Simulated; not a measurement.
# Os2S4, a composed functional: a self-consistent calculation at fixed positions

Program: an electronic-structure code (development build), plane waves with its own PAW datasets. The cell is a known structure type with other elements put in, at an estimated volume. It was generated, and needn't be a real material.

## Input

Lengths are in Å, energies in eV and positions fractional. Keys for the starting density, mixing and convergence are left out.

```yaml
crystal:
  lattice:
    - [0.0, 3.598744, 3.598744]
    - [3.598744, 0.0, 3.598744]
    - [3.598744, 3.598744, 0.0]
  atoms:
    - { symbol: Os, position: [0.0, 0.0, 0.0], spin: 2.0 }
    - { symbol: Os, position: [0.25, 0.25, 0.25], spin: 2.0 }
    - { symbol: S, position: [0.625, 0.625, 0.625], spin: 0.0 }
    - { symbol: S, position: [0.125, 0.625, 0.625], spin: 0.0 }
    - { symbol: S, position: [0.625, 0.625, 0.125], spin: 0.0 }
    - { symbol: S, position: [0.625, 0.125, 0.625], spin: 0.0 }
kpoints:
  mp_grid: { grid: [4, 4, 4], shift: [0, 0, 0] }
magnetization:
  spin_polarized: true
scf:
  occupations: { method: fermi_dirac, width: 0.0399 }
hamiltonian:
  pseudopotentials: { kind: paw }
  xc: { exchange: pbesol, correlation: pbesol, exx: { coeff: 0.062 } }
basis:
  ecutwfc: 420
```

## Result

- Free energy: -26053.0373 eV per cell, -4342.1729 eV per atom (its zero depends on the PAW datasets)
- Energy extrapolated to zero smearing: -26053.0303 eV per cell
- Valence electrons: 56
- k-points at the start of the run: 8
- Spin: collinear, with every site's spin moment under 0.01 μB

Electrons near each atom are the smooth valence density's integral over a sphere (radii in Å: Os 1.40, S 1.32). The spheres may overlap, only waves up to 11 Å⁻¹ are summed, and the values aren't ionic charges.

| Atom | Electrons |
|---|---|
| Os 1 | 14.36 |
| Os 2 | 14.36 |
| S 3 | 5.24 |
| S 4 | 5.24 |
| S 5 | 5.24 |
| S 6 | 5.24 |

Long-wave Fourier components of the smooth valence density, as the integral over the cell of the density times exp(-iG·r), in electrons:

| h k l | d, Å | Re | Im |
|---|---|---|---|
| 0 0 1 | 4.155 | 6.34 | -6.34 |
| 0 1 0 | 4.155 | 6.34 | -6.34 |
| 1 0 0 | 4.155 | 6.34 | -6.34 |
| 1 1 1 | 4.155 | 6.34 | 6.34 |
| 0 1 -1 | 2.545 | 14.9 | 0.00 |
| 1 0 -1 | 2.545 | 14.9 | 0.00 |
| 1 1 2 | 2.545 | 14.9 | 0.00 |
| 1 2 1 | 2.545 | 14.9 | 0.00 |
| 1 -1 0 | 2.545 | 14.9 | 0.00 |
| 2 1 1 | 2.545 | 14.9 | 0.00 |
| 0 1 2 | 2.170 | 7.41 | 7.41 |
| 0 2 1 | 2.170 | 7.41 | 7.41 |
| 1 0 2 | 2.170 | 7.41 | 7.41 |
| 1 1 -1 | 2.170 | 7.41 | -7.41 |

This state isn't known to be the ground state.
